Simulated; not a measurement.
# In2Nd4Ge4, a composed functional: a self-consistent calculation at fixed positions

Program: an electronic-structure code (development build), plane waves with its own PAW datasets. The cell is a known structure type with other elements put in, at an estimated volume. It was generated, and needn't be a real material.

## Input

Lengths are in Å, energies in eV and positions fractional. Keys for the starting density, mixing and convergence are left out.

```yaml
crystal:
  lattice:
    - [7.41956898, 0.0, 0.0]
    - [0.0, 7.41956898, 0.0]
    - [0.0, 0.0, 4.2979148]
  atoms:
    - { symbol: In, position: [0.0, 0.0, 0.0] }
    - { symbol: In, position: [0.5, 0.5, 0.0] }
    - { symbol: Nd, position: [0.17965, 0.67965, 0.5] }
    - { symbol: Nd, position: [0.32035, 0.17965, 0.5] }
    - { symbol: Nd, position: [0.82035, 0.32035, 0.5] }
    - { symbol: Nd, position: [0.67965, 0.82035, 0.5] }
    - { symbol: Ge, position: [0.38192, 0.88192, 0.0] }
    - { symbol: Ge, position: [0.11808, 0.38192, 0.0] }
    - { symbol: Ge, position: [0.61808, 0.11808, 0.0] }
    - { symbol: Ge, position: [0.88192, 0.61808, 0.0] }
kpoints:
  mp_grid: { grid: [3, 3, 4], shift: [0.0, 0.0, 0.5] }
magnetization:
  spin_polarized: false
scf:
  occupations: { method: methfessel_paxton, width: 0.0412 }
  lower_state_search: "off"
hamiltonian:
  pseudopotentials: { kind: paw }
  xc:
    exchange: { pbe: { weight: 1.0, kappa: 1.178, mu: 0.2493 } }
    correlation: { pbe: { weight: 1.0, beta: 0.0404 } }
basis:
  ecutwfc: 420
```

## Result

- Free energy: -58110.8421 eV per cell, -5811.0842 eV per atom (its zero depends on the PAW datasets)
- Energy extrapolated to zero smearing: -58110.8426 eV per cell
- Valence electrons: 138
- k-points at the start of the run: 6
- Spin: not polarised

Electrons near each atom are the smooth valence density's integral over a sphere (radii in Å: In 1.40, Nd 1.40, Ge 1.40). The spheres may overlap, only waves up to 11 Å⁻¹ are summed, and the values aren't ionic charges.

| Atom | Electrons |
|---|---|
| In 1 | 11.46 |
| In 2 | 11.46 |
| Nd 3 | 11.59 |
| Nd 4 | 11.59 |
| Nd 5 | 11.59 |
| Nd 6 | 11.59 |
| Ge 7 | 13.09 |
| Ge 8 | 13.09 |
| Ge 9 | 13.09 |
| Ge 10 | 13.09 |

Long-wave Fourier components of the smooth valence density, as its integral over the cell times exp(-iG·r), in electrons:

| h k l | d, Å | Re | Im |
|---|---|---|---|
| 1 1 0 | 5.246 | -13.1 | 0.00 |
| 1 -1 0 | 5.246 | -13.1 | 0.00 |
| 0 0 1 | 4.298 | 28.0 | 0.00 |
| 0 2 0 | 3.710 | 0.72 | 0.00 |
| 2 0 0 | 3.710 | 0.72 | 0.00 |
| 1 1 1 | 3.325 | -0.39 | 0.00 |
| 1 1 -1 | 3.325 | -0.39 | 0.00 |
| 1 -1 1 | 3.325 | -0.39 | 0.00 |
| 1 -1 -1 | 3.325 | -0.39 | 0.00 |
| 1 2 0 | 3.318 | 7.19 | 0.00 |
| 1 -2 0 | 3.318 | -7.19 | 0.00 |
| 2 1 0 | 3.318 | -7.19 | 0.00 |
| 2 -1 0 | 3.318 | 7.19 | 0.00 |
| 0 2 1 | 2.808 | 32.5 | 0.00 |

A later search on this cell and these settings reached a state 8.7 meV per atom lower, so the state above isn't the ground state.
